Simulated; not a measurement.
# LuSi2Ru2, a composed functional: a self-consistent calculation at fixed positions

Program: an electronic-structure code (development build), plane waves with its own PAW datasets. The cell matches entry 1538190 of the Crystallography Open Database, at 0.999 times its volume per atom.

## Input

Lengths are in Å, energies in eV and positions fractional. Keys for the starting density, mixing and convergence are left out.

```yaml
crystal:
  lattice:
    - [0.0, 4.133892, 0.0]
    - [4.133892, 0.0, 0.0]
    - [2.066946, 2.066946, -4.706392]
  atoms:
    - { symbol: Lu, position: [0.0, 0.0, 0.0] }
    - { symbol: Si, position: [0.378, 0.378, 0.244] }
    - { symbol: Si, position: [0.622, 0.622, 0.756] }
    - { symbol: Ru, position: [0.75, 0.25, 0.5] }
    - { symbol: Ru, position: [0.25, 0.75, 0.5] }
kpoints:
  mp_grid: { grid: [5, 5, 4], shift: [0.5, 0.5, 0.0] }
magnetization:
  spin_polarized: false
scf:
  occupations: { method: fermi_dirac }
  lower_state_search: "off"
hamiltonian:
  pseudopotentials: { kind: paw }
  xc: { exchange: r2scan, correlation: pbe }
basis:
  ecutwfc: 500
```

## Result

- Free energy: -27804.2664 eV per cell, -5560.8533 eV per atom (its zero depends on the PAW datasets)
- Energy extrapolated to zero smearing: -27804.2278 eV per cell
- Valence electrons: 65
- k-points at the start of the run: 33
- Spin: not polarised

Electrons near each atom are the smooth valence density's integral over a sphere (radii in Å: Lu 1.40, Si 1.40, Ru 1.40). The spheres may overlap, only waves up to 11 Å⁻¹ are summed, and the values aren't ionic charges.

| Atom | Electrons |
|---|---|
| Lu 1 | 22.79 |
| Si 2 | 4.10 |
| Si 3 | 4.10 |
| Ru 4 | 15.50 |
| Ru 5 | 15.50 |

Long-wave Fourier components of the smooth valence density, as its integral over the cell times exp(-iG·r), in electrons:

| h k l | d, Å | Re | Im |
|---|---|---|---|
| 0 0 1 | 4.706 | -4.84 | 0.00 |
| 0 1 0 | 3.785 | 16.7 | 0.00 |
| 0 1 1 | 3.785 | 16.7 | 0.00 |
| 1 0 0 | 3.785 | 16.7 | 0.00 |
| 1 0 1 | 3.785 | 16.7 | 0.00 |
| 0 1 2 | 2.499 | 15.9 | 0.00 |
| 0 1 -1 | 2.499 | 15.9 | 0.00 |
| 1 0 2 | 2.499 | 15.9 | 0.00 |
| 1 0 -1 | 2.499 | 15.9 | 0.00 |
| 1 1 0 | 2.483 | 31.0 | 0.00 |
| 1 1 2 | 2.483 | 31.0 | 0.00 |
| 1 -1 1 | 2.483 | 31.0 | 0.00 |
| 1 -1 -1 | 2.483 | 31.0 | 0.00 |
| 0 0 2 | 2.353 | 28.3 | 0.00 |

This state isn't known to be the ground state.
